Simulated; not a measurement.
# Sn4S8Y2, a composed functional: a self-consistent calculation at fixed positions

Program: an electronic-structure code (development build), plane waves with its own PAW datasets. The cell is a known structure type with other elements put in, at an estimated volume. It was generated, and needn't be a real material.

## Input

Lengths are in Å, energies in eV and positions fractional. Keys for the starting density, mixing and convergence are left out.

```yaml
crystal:
  lattice:
    - [-4.222588, 4.222588, 4.285766]
    - [4.222588, -4.222588, 4.285766]
    - [4.222588, 4.222588, -4.285766]
  atoms:
    - { symbol: Sn, position: [0.606, 0.606, 0.712] }
    - { symbol: Sn, position: [0.394, 0.106, 0.0] }
    - { symbol: Sn, position: [0.894, 0.894, 0.288] }
    - { symbol: Sn, position: [0.106, 0.394, 0.0] }
    - { symbol: S, position: [0.231, 0.208, 0.273] }
    - { symbol: S, position: [0.792, 0.065, 0.023] }
    - { symbol: S, position: [0.935, 0.958, 0.727] }
    - { symbol: S, position: [0.042, 0.769, 0.977] }
    - { symbol: S, position: [0.731, 0.458, 0.023] }
    - { symbol: S, position: [0.292, 0.269, 0.727] }
    - { symbol: S, position: [0.435, 0.708, 0.977] }
    - { symbol: S, position: [0.542, 0.565, 0.273] }
    - { symbol: "Y", position: [0.5, 0.0, 0.5] }
    - { symbol: "Y", position: [0.0, 0.5, 0.5] }
kpoints:
  mp_grid: { grid: [3, 3, 3], shift: [0.5, 0.5, 0.5] }
magnetization:
  spin_polarized: false
scf:
  occupations: { method: fermi_dirac }
  lower_state_search: "off"
hamiltonian:
  pseudopotentials: { kind: paw }
  xc: { exchange: { slater: 0.17, b88: 0.83 }, correlation: pbe }
basis:
  ecutwfc: 420
```

## Result

- Free energy: -38868.2760 eV per cell, -2776.3054 eV per atom (its zero depends on the PAW datasets)
- Energy extrapolated to zero smearing: -38868.1246 eV per cell
- Valence electrons: 126
- k-points at the start of the run: 6
- Spin: not polarised

Electrons near each atom are the smooth valence density's integral over a sphere (radii in Å: Sn 1.40, S 1.32, Y 1.40). The spheres may overlap, only waves up to 11 Å⁻¹ are summed, and the values aren't ionic charges.

| Atom | Electrons |
|---|---|
| Sn 1 | 12.14 |
| Sn 2 | 12.14 |
| Sn 3 | 12.14 |
| Sn 4 | 12.14 |
| S 5 | 5.25 |
| S 6 | 5.25 |
| S 7 | 5.25 |
| S 8 | 5.25 |
| S 9 | 5.25 |
| S 10 | 5.25 |
| S 11 | 5.25 |
| S 12 | 5.25 |
| Y 13 | 8.59 |
| Y 14 | 8.59 |

Long-wave Fourier components of the smooth valence density, as its integral over the cell times exp(-iG·r), in electrons:

| h k l | d, Å | Re | Im |
|---|---|---|---|
| 0 0 1 | 5.972 | 17.5 | 0.00 |
| 1 -1 0 | 5.972 | 17.5 | 0.00 |
| 1 1 -1 | 4.286 | -11.0 | 0.00 |
| 1 -1 1 | 4.223 | -0.39 | 0.00 |
| 1 -1 -1 | 4.223 | -0.39 | 0.00 |
| 0 2 -1 | 3.482 | -20.3 | 0.00 |
| 1 1 0 | 3.482 | -20.3 | 0.00 |
| 1 1 -2 | 3.482 | -20.3 | 0.00 |
| 2 0 -1 | 3.482 | -20.3 | 0.00 |
| 0 1 1 | 3.456 | -1.50 | -18.1 |
| 0 1 -2 | 3.456 | 1.50 | -18.1 |
| 1 0 1 | 3.456 | 1.50 | -18.1 |
| 1 0 -2 | 3.456 | -1.50 | -18.1 |
| 1 -2 0 | 3.456 | 1.50 | -18.1 |

This state isn't known to be the ground state.
